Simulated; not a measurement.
# Sn2Mn2Li, a composed functional: a self-consistent calculation at fixed positions

Program: an electronic-structure code (development build), plane waves with its own PAW datasets. The cell is a known structure type with other elements put in, at an estimated volume. It was generated, and needn't be a real material.

## Input

Lengths are in Å, energies in eV and positions fractional. Keys for the starting density, mixing and convergence are left out.

```yaml
crystal:
  lattice:
    - [2.092729, 3.624709, 0.0]
    - [-2.092729, 3.624709, 0.0]
    - [0.0, 0.0, 6.897191]
  atoms:
    - { symbol: Sn, position: [0.3333, 0.3334, 0.26] }
    - { symbol: Sn, position: [0.6667, 0.6666, 0.74] }
    - { symbol: Mn, position: [0.3333, 0.3334, 0.62] }
    - { symbol: Mn, position: [0.6667, 0.6666, 0.38] }
    - { symbol: Li, position: [0.0, 0.0, 0.0] }
kpoints:
  mp_grid: { grid: [5, 5, 3], shift: [0.0, 0.0, 0.5] }
magnetization:
  spin_polarized: false
scf:
  occupations: { method: fermi_dirac }
  lower_state_search: "off"
hamiltonian:
  pseudopotentials: { kind: paw }
  xc: { exchange: r2scan, correlation: pbesol }
basis:
  ecutwfc: 500
```

## Result

- Free energy: -20112.0150 eV per cell, -4022.4030 eV per atom (its zero depends on the PAW datasets)
- Energy extrapolated to zero smearing: -20111.8533 eV per cell
- Valence electrons: 61
- k-points at the start of the run: 24
- Spin: not polarised

Electrons near each atom are the smooth valence density's integral over a sphere (radii in Å: Sn 1.40, Mn 1.40, Li 1.40). The spheres may overlap, only waves up to 11 Å⁻¹ are summed, and the values aren't ionic charges.

| Atom | Electrons |
|---|---|
| Sn 1 | 12.52 |
| Sn 2 | 12.52 |
| Mn 3 | 14.52 |
| Mn 4 | 14.52 |
| Li 5 | 2.48 |

Long-wave Fourier components of the smooth valence density, as its integral over the cell times exp(-iG·r), in electrons:

| h k l | d, Å | Re | Im |
|---|---|---|---|
| 0 0 1 | 6.897 | -19.2 | 0.00 |
| 0 1 0 | 3.625 | -19.0 | 0.00 |
| 1 0 0 | 3.625 | -19.0 | 0.00 |
| 1 1 0 | 3.625 | -19.0 | 0.00 |
| 0 0 2 | 3.449 | -14.7 | 0.00 |
| 0 1 1 | 3.209 | 8.22 | 0.00 |
| 0 1 -1 | 3.209 | 12.4 | 0.00 |
| 1 1 1 | 3.209 | 12.4 | 0.00 |
| 1 1 -1 | 3.209 | 8.21 | 0.00 |
| 1 0 1 | 3.209 | 8.21 | 0.00 |
| 1 0 -1 | 3.209 | 12.4 | 0.00 |
| 0 1 2 | 2.498 | -6.40 | 0.00 |
| 0 1 -2 | 2.498 | 22.1 | 0.00 |
| 1 0 2 | 2.498 | -6.41 | 0.00 |

This state isn't known to be the ground state.
